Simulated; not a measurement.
# SAuGe3, HSE06: a self-consistent calculation at fixed positions

Program: an electronic-structure code (development build), plane waves with its own PAW datasets. The cell is a known structure type with other elements put in, then strained and with its atoms displaced. It was generated, and needn't be a real material.

## Input

Lengths are in Å, energies in eV and positions fractional. Keys for the starting density, mixing and convergence are left out.

```yaml
crystal:
  lattice:
    - [0.035783, 4.409092, 0.072518]
    - [4.550536, 0.035783, 0.039806]
    - [2.24891, 2.141824, -4.781645]
  atoms:
    - { symbol: S, position: [0.985519, 0.000669, 0.002581] }
    - { symbol: Au, position: [0.346763, 0.345905, 0.295547] }
    - { symbol: Ge, position: [0.582191, 0.602928, 0.803709] }
    - { symbol: Ge, position: [0.261354, 0.738814, 0.505657] }
    - { symbol: Ge, position: [0.750036, 0.268756, 0.495338] }
kpoints:
  mp_grid: { grid: [3, 3, 2], shift: [0, 0, 0] }
magnetization:
  spin_polarized: false
scf:
  occupations: { method: fermi_dirac }
hamiltonian:
  pseudopotentials: { kind: paw }
  xc: hse06
basis:
  ecutwfc: 420
```

## Result

The hybrid ran on the mesh above. Its free energy and density were then corrected to a 5×4×4 mesh, by adding the change that a PBE run showed between the two meshes.

- Free energy: -26939.2437 eV per cell, -5387.8487 eV per atom (its zero depends on the PAW datasets)
- Valence electrons: 67
- k-points at the start of the run: 10
- Spin: not polarised

Electrons near each atom are the smooth valence density's integral over a sphere (radii in Å: S 1.32, Au 1.40, Ge 1.40). The spheres may overlap, only waves up to 11 Å⁻¹ are summed, and the values aren't ionic charges.

| Atom | Electrons |
|---|---|
| S 1 | 5.01 |
| Au 2 | 18.22 |
| Ge 3 | 12.93 |
| Ge 4 | 12.90 |
| Ge 5 | 12.94 |

Long-wave Fourier components of the smooth valence density, as its integral over the cell times exp(-iG·r), in electrons:

| h k l | d, Å | Re | Im |
|---|---|---|---|
| 0 0 1 | 4.835 | -19.5 | -3.75 |
| 0 1 0 | 4.145 | -15.3 | -5.17 |
| 0 1 1 | 4.089 | -13.1 | 4.91 |
| 1 0 0 | 4.061 | -14.8 | -5.94 |
| 1 0 1 | 3.961 | -11.9 | 4.06 |
| 1 1 1 | 3.190 | 5.29 | 3.05 |
| 1 -1 0 | 3.141 | 5.25 | 1.73 |
| 1 1 0 | 2.708 | 19.9 | 0.73 |
| 0 1 -1 | 2.652 | 16.9 | 5.26 |
| 1 -1 -1 | 2.648 | 20.8 | 2.05 |
| 1 0 -1 | 2.643 | 13.5 | 5.73 |
| 1 -1 1 | 2.620 | 18.2 | -1.25 |
| 1 1 2 | 2.620 | 19.6 | -2.55 |
| 0 1 2 | 2.609 | 13.0 | -4.68 |

This state isn't known to be the ground state.
